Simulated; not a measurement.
# Er10Ru4, PBE: a self-consistent calculation at fixed positions

Program: an electronic-structure code (development build), plane waves with its own PAW datasets. The cell is a known structure type with other elements put in, then strained and with its atoms displaced. It was generated, and needn't be a real material.

## Input

Lengths are in Å, energies in eV and positions fractional. Keys for the starting density, mixing and convergence are left out.

```yaml
crystal:
  lattice:
    - [0.011075, 6.260824, -0.000186]
    - [7.845218, -3.116627, 0.00673]
    - [0.912441, 0.001825, -7.201658]
  atoms:
    - { symbol: Er, position: [0.226143, 0.206901, 0.583897] }
    - { symbol: Er, position: [0.014147, 0.809197, 0.90948] }
    - { symbol: Er, position: [0.788257, 0.812158, 0.407393] }
    - { symbol: Er, position: [0.960645, 0.175054, 0.077732] }
    - { symbol: Ru, position: [0.412492, 0.213825, 0.935646] }
    - { symbol: Ru, position: [0.196486, 0.784367, 0.577363] }
    - { symbol: Ru, position: [0.59084, 0.770534, 0.085566] }
    - { symbol: Ru, position: [0.826919, 0.213714, 0.436689] }
    - { symbol: Er, position: [0.569659, 0.002486, 0.759537] }
    - { symbol: Er, position: [0.436687, 0.000619, 0.272469] }
    - { symbol: Er, position: [0.802524, 0.43144, 0.681818] }
    - { symbol: Er, position: [0.376264, 0.578672, 0.821841] }
    - { symbol: Er, position: [0.205865, 0.573584, 0.307992] }
    - { symbol: Er, position: [0.643984, 0.446794, 0.176987] }
kpoints:
  mp_grid: { grid: [3, 3, 3], shift: [0.5, 0.0, 0.5] }
magnetization:
  spin_polarized: false
scf:
  occupations: { method: fermi_dirac }
  lower_state_search: "off"
hamiltonian:
  pseudopotentials: { kind: paw }
  xc: pbe
basis:
  ecutwfc: 420
```

## Result

- Free energy: -144377.9516 eV per cell, -10312.7108 eV per atom (its zero depends on the PAW datasets)
- Energy extrapolated to zero smearing: -144375.2385 eV per cell
- Valence electrons: 284
- k-points at the start of the run: 14
- Spin: not polarised

Electrons near each atom are the smooth valence density's integral over a sphere (radii in Å: Er 1.40, Ru 1.40). The spheres may overlap, only waves up to 11 Å⁻¹ are summed, and the values aren't ionic charges.

| Atom | Electrons |
|---|---|
| Er 1 | 20.06 |
| Er 2 | 20.07 |
| Er 3 | 20.09 |
| Er 4 | 20.03 |
| Ru 5 | 15.17 |
| Ru 6 | 15.22 |
| Ru 7 | 15.31 |
| Ru 8 | 15.20 |
| Er 9 | 20.18 |
| Er 10 | 20.17 |
| Er 11 | 20.08 |
| Er 12 | 20.11 |
| Er 13 | 20.10 |
| Er 14 | 20.09 |

Long-wave Fourier components of the smooth valence density, as its integral over the cell times exp(-iG·r), in electrons:

| h k l | d, Å | Re | Im |
|---|---|---|---|
| 0 1 0 | 7.789 | 8.50 | 3.51 |
| 0 0 1 | 7.202 | 0.64 | -0.38 |
| 1 0 0 | 5.816 | -16.6 | 4.14 |
| 1 -1 0 | 5.802 | -13.9 | 2.86 |
| 0 1 1 | 5.652 | 2.20 | 2.56 |
| 0 1 -1 | 4.987 | -5.37 | 2.23 |
| 1 0 1 | 4.632 | -1.81 | 5.29 |
| 1 -1 -1 | 4.625 | 3.90 | 2.57 |
| 1 0 -1 | 4.425 | -32.7 | 3.93 |
| 1 -1 1 | 4.419 | 36.4 | -3.30 |
| 1 1 0 | 4.004 | 1.43 | -0.44 |
| 1 -2 0 | 3.990 | -2.18 | 1.14 |
| 0 2 0 | 3.895 | -15.1 | -6.42 |
| 1 1 1 | 3.652 | 7.97 | 2.03 |

This state isn't known to be the ground state.
